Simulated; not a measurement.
# Si4O8W2, r2SCAN: a self-consistent calculation at fixed positions

Program: an electronic-structure code (development build), plane waves with its own PAW datasets. The cell is a known structure type with other elements put in, at an estimated volume. It was generated, and needn't be a real material.

## Input

Lengths are in Å, energies in eV and positions fractional. Keys for the starting density, mixing and convergence are left out.

```yaml
crystal:
  lattice:
    - [5.082869, 3.098408, 0.0]
    - [5.082869, -3.098408, 0.0]
    - [0.051125, 0.0, -5.203137]
  atoms:
    - { symbol: Si, position: [0.188, 0.464, 0.805] }
    - { symbol: Si, position: [0.536, 0.812, 0.695] }
    - { symbol: Si, position: [0.812, 0.536, 0.195] }
    - { symbol: Si, position: [0.464, 0.188, 0.305] }
    - { symbol: O, position: [0.484, 0.236, 0.621] }
    - { symbol: O, position: [0.764, 0.516, 0.879] }
    - { symbol: O, position: [0.516, 0.764, 0.379] }
    - { symbol: O, position: [0.236, 0.484, 0.121] }
    - { symbol: O, position: [0.031, 0.191, 0.437] }
    - { symbol: O, position: [0.809, 0.969, 0.063] }
    - { symbol: O, position: [0.969, 0.809, 0.563] }
    - { symbol: O, position: [0.191, 0.031, 0.937] }
    - { symbol: W, position: [0.8298, 0.1702, 0.75] }
    - { symbol: W, position: [0.1702, 0.8298, 0.25] }
kpoints:
  mp_grid: { grid: [4, 4, 4], shift: [0.5, 0.5, 0.5] }
magnetization:
  spin_polarized: false
scf:
  occupations: { method: fermi_dirac, width: 0.0293 }
  lower_state_search: "off"
hamiltonian:
  pseudopotentials: { kind: paw }
  xc: r2scan
basis:
  ecutwfc: 500
```

## Result

- Free energy: -27888.1858 eV per cell, -1992.0133 eV per atom (its zero depends on the PAW datasets)
- Energy extrapolated to zero smearing: -27888.1735 eV per cell
- Valence electrons: 92
- k-points at the start of the run: 20
- Spin: not polarised

Electrons near each atom are the smooth valence density's integral over a sphere (radii in Å: Si 1.40, O 0.95, W 1.40). The spheres may overlap, only waves up to 11 Å⁻¹ are summed, and the values aren't ionic charges.

| Atom | Electrons |
|---|---|
| Si 1 | 4.04 |
| Si 2 | 4.04 |
| Si 3 | 4.04 |
| Si 4 | 4.04 |
| O 5 | 5.91 |
| O 6 | 5.91 |
| O 7 | 5.91 |
| O 8 | 5.91 |
| O 9 | 5.67 |
| O 10 | 5.67 |
| O 11 | 5.67 |
| O 12 | 5.67 |
| W 13 | 12.66 |
| W 14 | 12.66 |

Long-wave Fourier components of the smooth valence density, as its integral over the cell times exp(-iG·r), in electrons:

| h k l | d, Å | Re | Im |
|---|---|---|---|
| 0 1 0 | 5.291 | 12.6 | 0.00 |
| 1 0 0 | 5.291 | 12.6 | 0.00 |
| 1 1 0 | 5.083 | 15.6 | 0.00 |
| 0 1 1 | 3.719 | 13.1 | 0.00 |
| 1 0 1 | 3.719 | -13.1 | 0.00 |
| 0 1 -1 | 3.700 | -20.0 | 0.00 |
| 1 0 -1 | 3.700 | 20.0 | 0.00 |
| 1 -1 0 | 3.098 | 0.90 | 0.00 |
| 1 2 0 | 2.973 | 12.5 | 0.00 |
| 2 1 0 | 2.973 | 12.5 | 0.00 |
| 1 -1 1 | 2.662 | 3.49 | 0.00 |
| 1 -1 -1 | 2.662 | -3.49 | 0.00 |
| 0 2 0 | 2.646 | -4.75 | 0.00 |
| 2 0 0 | 2.646 | -4.75 | 0.00 |

This state isn't known to be the ground state.
